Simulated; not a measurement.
# NaBeSi3, r2SCAN: a self-consistent calculation at fixed positions

Program: an electronic-structure code (development build), plane waves with its own PAW datasets. The cell is a known structure type with other elements put in, at an estimated volume, with no exact symmetry. It was generated, and needn't be a real material.

## Input

Lengths are in Å, energies in eV and positions fractional. Keys for the starting density, mixing and convergence are left out.

```yaml
crystal:
  lattice:
    - [3.79249032, -0.01179364, -0.00355779]
    - [-0.01179364, 3.77029392, -0.02238444]
    - [-0.00355779, -0.02238444, 3.76997655]
  atoms:
    - { symbol: Na, position: [0.510161, 0.51115, 0.474909] }
    - { symbol: Be, position: [0.971872, 0.020097, 0.989735] }
    - { symbol: Si, position: [0.001046, 0.974558, 0.488752] }
    - { symbol: Si, position: [0.500034, 0.988742, 0.985985] }
    - { symbol: Si, position: [0.036562, 0.522425, 0.962519] }
kpoints:
  mp_grid: { grid: [5, 5, 5], shift: [0.5, 0.0, 0.0] }
magnetization:
  spin_polarized: false
scf:
  occupations: { method: fermi_dirac, width: 0.127 }
  lower_state_search: "off"
hamiltonian:
  pseudopotentials: { kind: paw }
  xc: r2scan
basis:
  ecutwfc: 500
```

## Result

- Free energy: -3491.2177 eV per cell, -698.2435 eV per atom (its zero depends on the PAW datasets)
- Energy extrapolated to zero smearing: -3491.1746 eV per cell
- Valence electrons: 23
- k-points at the start of the run: 63
- Spin: not polarised

Electrons near each atom are the smooth valence density's integral over a sphere (radii in Å: Na 1.40, Be 1.31, Si 1.40). The spheres may overlap, only waves up to 11 Å⁻¹ are summed, and the values aren't ionic charges.

| Atom | Electrons |
|---|---|
| Na 1 | 8.99 |
| Be 2 | 4.24 |
| Si 3 | 4.05 |
| Si 4 | 4.06 |
| Si 5 | 4.07 |

Long-wave Fourier components of the smooth valence density, as its integral over the cell times exp(-iG·r), in electrons:

| h k l | d, Å | Re | Im |
|---|---|---|---|
| 1 0 0 | 3.792 | -4.40 | 0.22 |
| 0 1 0 | 3.770 | -4.34 | 1.07 |
| 0 0 1 | 3.770 | -4.29 | -0.61 |
| 1 -1 0 | 2.682 | 6.08 | 0.24 |
| 0 1 -1 | 2.682 | 6.03 | -1.33 |
| 1 0 -1 | 2.676 | 5.89 | -1.51 |
| 1 0 1 | 2.671 | 6.09 | 0.64 |
| 1 1 0 | 2.665 | 6.14 | -0.44 |
| 0 1 1 | 2.650 | 6.09 | 0.39 |
| 1 -1 1 | 2.193 | -5.92 | -0.79 |
| 1 1 -1 | 2.186 | -5.64 | 1.73 |
| 1 -1 -1 | 2.178 | -5.84 | 1.11 |
| 1 1 1 | 2.166 | -5.85 | -0.14 |
| 2 0 0 | 1.896 | 4.94 | -0.55 |

This state isn't known to be the ground state.
